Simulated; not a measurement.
# F3KMn, PBE0: a self-consistent calculation at fixed positions

Program: an electronic-structure code (development build), plane waves with its own PAW datasets. The cell is strained, with displaced atoms. It was generated, and needn't be a real material.

## Input

Lengths are in Å, energies in eV and positions fractional. Keys for the starting density, mixing and convergence are left out.

```yaml
crystal:
  lattice:
    - [4.190452, 0.0016, 0.009101]
    - [0.0016, 4.240091, 0.022249]
    - [0.009101, 0.022249, 4.204753]
  atoms:
    - { symbol: F, position: [0.50904, 0.02748, 0.954343] }
    - { symbol: F, position: [0.999588, 0.469832, 0.998058] }
    - { symbol: F, position: [0.99941, 0.011719, 0.5146] }
    - { symbol: K, position: [0.485095, 0.504814, 0.486326] }
    - { symbol: Mn, position: [0.003334, 0.001312, 0.008922], spin: 4.5 }
kpoints:
  mp_grid: { grid: [3, 3, 3], shift: [0, 0, 0] }
magnetization:
  spin_polarized: true
scf:
  occupations: { method: fermi_dirac }
hamiltonian:
  pseudopotentials: { kind: paw }
  xc: pbe0
basis:
  ecutwfc: 420
```

## Result

The hybrid ran on the mesh above. Its free energy and density were then corrected to a 4×4×4 mesh, by adding the change that a PBE run showed between the two meshes.

- Free energy: -7867.7175 eV per cell, -1573.5435 eV per atom (its zero depends on the PAW datasets)
- Valence electrons: 45
- k-points at the start of the run: 14
- Spin: collinear
- Total spin moment of the cell: about 5.0 μB

Electrons near each atom are the smooth valence density's integral over a sphere (radii in Å: F 0.96, K 1.40, Mn 1.40). The spheres may overlap, only waves up to 11 Å⁻¹ are summed, and the values aren't ionic charges. The spin moments are the program's own, from other spheres that don't overlap.

| Atom | Electrons | Spin moment, μB |
|---|---|---|
| F 1 | 6.76 | 0.06 |
| F 2 | 6.76 | 0.06 |
| F 3 | 6.76 | 0.06 |
| K 4 | 7.80 | 0.00 |
| Mn 5 | 14.19 | 4.13 |

Long-wave Fourier components of the smooth valence density, as its integral over the cell times exp(-iG·r), in electrons:

| h k l | d, Å | Re | Im |
|---|---|---|---|
| 0 1 0 | 4.240 | 11.9 | -2.67 |
| 0 0 1 | 4.205 | 11.7 | 1.24 |
| 1 0 0 | 4.190 | 11.9 | -0.45 |
| 0 1 1 | 3.001 | 9.93 | 0.05 |
| 1 1 0 | 2.982 | 9.98 | -0.17 |
| 1 -1 0 | 2.979 | 9.84 | 1.31 |
| 1 0 1 | 2.974 | 9.80 | -0.60 |
| 0 1 -1 | 2.970 | 9.21 | -3.63 |
| 1 0 -1 | 2.962 | 10.1 | 1.69 |
| 1 1 1 | 2.444 | -9.35 | -1.86 |
| 1 -1 -1 | 2.436 | -9.27 | 1.21 |
| 1 -1 1 | 2.426 | -8.93 | -2.45 |
| 1 1 -1 | 2.420 | -8.73 | 1.76 |
| 0 2 0 | 2.120 | 23.6 | -0.79 |

This state isn't known to be the ground state.
